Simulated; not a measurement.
# NSr, PBE: a self-consistent calculation at fixed positions

Program: an electronic-structure code (development build), plane waves with its own PAW datasets. The cell is a known structure type with other elements put in, then strained and with its atoms displaced. It was generated, and needn't be a real material.

## Input

Lengths are in Å, energies in eV and positions fractional. Keys for the starting density, mixing and convergence are left out.

```yaml
crystal:
  lattice:
    - [1.718533, 3.017367, -0.015758]
    - [-1.688665, 3.000123, -0.013711]
    - [-0.002004, -0.01666, 3.276751]
  atoms:
    - { symbol: "N", position: [0.951154, 0.98022, 0.005056] }
    - { symbol: Sr, position: [0.358271, 0.331748, 0.476759] }
kpoints:
  mp_grid: { grid: [6, 6, 6], shift: [0.5, 0.0, 0.5] }
magnetization:
  spin_polarized: false
scf:
  occupations: { method: fermi_dirac }
  lower_state_search: "off"
hamiltonian:
  pseudopotentials: { kind: paw }
  xc: pbe
basis:
  ecutwfc: 420
```

## Result

- Free energy: -3927.6726 eV per cell, -1963.8363 eV per atom (its zero depends on the PAW datasets)
- Energy extrapolated to zero smearing: -3927.6184 eV per cell
- Valence electrons: 15
- k-points at the start of the run: 108
- Spin: not polarised

Electrons near each atom are the smooth valence density's integral over a sphere (radii in Å: N 1.02, Sr 1.40). The spheres may overlap, only waves up to 11 Å⁻¹ are summed, and the values aren't ionic charges.

| Atom | Electrons |
|---|---|
| N 1 | 4.64 |
| Sr 2 | 8.30 |

Long-wave Fourier components of the smooth valence density, as the integral over the cell of the density times exp(-iG·r), in electrons:

| h k l | d, Å | Re | Im |
|---|---|---|---|
| 0 0 1 | 3.277 | -1.34 | -0.86 |
| 1 1 0 | 3.009 | 1.46 | 5.88 |
| 1 0 0 | 2.978 | 0.41 | -2.59 |
| 0 1 0 | 2.952 | 1.17 | -3.60 |
| 1 1 -1 | 2.227 | 2.82 | -1.83 |
| 1 0 -1 | 2.210 | 4.33 | 2.84 |
| 1 1 1 | 2.205 | 3.61 | -1.63 |
| 0 1 -1 | 2.197 | 4.05 | 2.70 |
| 1 0 1 | 2.197 | 3.67 | 3.16 |
| 0 1 1 | 2.189 | 3.32 | 2.91 |
| 2 1 0 | 1.736 | 2.50 | 0.58 |
| 1 2 0 | 1.721 | 2.67 | 0.59 |
| 1 -1 0 | 1.704 | 2.72 | 0.04 |
| 0 0 2 | 1.638 | 2.33 | 0.24 |

This state isn't known to be the ground state.
